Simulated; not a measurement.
# Sn4Cl7H4, a composed functional: a self-consistent calculation at fixed positions

Program: an electronic-structure code (development build), plane waves with its own PAW datasets. The cell is a crystal's, with a point defect. It was generated, and needn't be a real material. It carries a charge of +2 e.

## Input

Lengths are in Å, energies in eV and positions fractional. Keys for the starting density, mixing and convergence are left out.

```yaml
crystal:
  lattice:
    - [6.74923, 0.180945, -0.120777]
    - [3.200569, -5.874351, 0.0372]
    - [0.853298, 0.179324, -10.356091]
  atoms:
    - { symbol: Sn, position: [0.327595, 0.724398, 0.418094] }
    - { symbol: Sn, position: [0.923157, 0.744217, 0.073467] }
    - { symbol: Sn, position: [0.676552, 0.260984, 0.570732] }
    - { symbol: Sn, position: [0.070111, 0.288957, 0.928442] }
    - { symbol: Cl, position: [0.975791, 0.784154, 0.424456] }
    - { symbol: Cl, position: [0.257837, 0.762001, 0.073535] }
    - { symbol: Cl, position: [0.017869, 0.234027, 0.580397] }
    - { symbol: Cl, position: [0.748352, 0.212006, 0.924036] }
    - { symbol: Cl, position: [0.444685, 0.643467, 0.649164] }
    - { symbol: Cl, position: [0.921589, 0.637348, 0.858652] }
    - { symbol: Cl, position: [0.050737, 0.375434, 0.145589] }
    - { symbol: H, position: [0.416451, 0.891186, 0.379814] }
    - { symbol: H, position: [0.695716, 0.875329, 0.130054] }
    - { symbol: H, position: [0.595053, 0.135399, 0.630344] }
    - { symbol: H, position: [0.307682, 0.109254, 0.879403] }
kpoints:
  mp_grid: { grid: [3, 3, 2], shift: [0.0, 0.0, 0.0] }
magnetization:
  spin_polarized: false
scf:
  occupations: { method: cold, width: 0.0955 }
  lower_state_search: "off"
hamiltonian:
  pseudopotentials: { kind: paw }
  xc: { exchange: r2scan, correlation: pbesol }
total_charge: 2
basis:
  ecutwfc: 500
```

## Result

- Free energy: -31867.2392 eV per cell, -2124.4826 eV per atom (its zero depends on the PAW datasets)
- Energy extrapolated to zero smearing: -31867.2339 eV per cell
- Valence electrons: 107
- k-points at the start of the run: 10
- Spin: not polarised

Electrons near each atom are the smooth valence density's integral over a sphere (radii in Å: Sn 1.40, Cl 1.28, H 0.66). The spheres may overlap, only waves up to 11 Å⁻¹ are summed, and the values aren't ionic charges.

| Atom | Electrons |
|---|---|
| Sn 1 | 12.38 |
| Sn 2 | 12.55 |
| Sn 3 | 12.59 |
| Sn 4 | 12.53 |
| Cl 5 | 6.29 |
| Cl 6 | 6.22 |
| Cl 7 | 6.27 |
| Cl 8 | 6.18 |
| Cl 9 | 6.26 |
| Cl 10 | 6.36 |
| Cl 11 | 6.33 |
| H 12 | 0.75 |
| H 13 | 0.80 |
| H 14 | 0.94 |
| H 15 | 0.72 |

Long-wave Fourier components of the smooth valence density, as the integral over the cell of the density times exp(-iG·r), in electrons:

| h k l | d, Å | Re | Im |
|---|---|---|---|
| 0 0 1 | 10.335 | 4.40 | 4.50 |
| 1 0 0 | 5.983 | 24.2 | -0.18 |
| 0 1 0 | 5.956 | -11.3 | 5.00 |
| 1 1 0 | 5.718 | 13.0 | -1.04 |
| 1 0 1 | 5.426 | 16.5 | -2.57 |
| 0 1 -1 | 5.230 | -24.6 | 1.32 |
| 0 0 2 | 5.168 | 34.9 | -4.40 |
| 1 1 1 | 5.157 | -22.8 | 4.41 |
| 0 1 1 | 5.094 | 18.5 | -3.98 |
| 1 0 -1 | 4.961 | 36.6 | 5.02 |
| 1 1 -1 | 4.862 | -36.0 | -0.24 |
| 1 0 2 | 4.127 | 20.1 | 4.91 |
| 1 1 2 | 3.973 | 15.4 | -1.30 |
| 0 1 -2 | 3.964 | 4.89 | -3.59 |

This state isn't known to be the ground state.
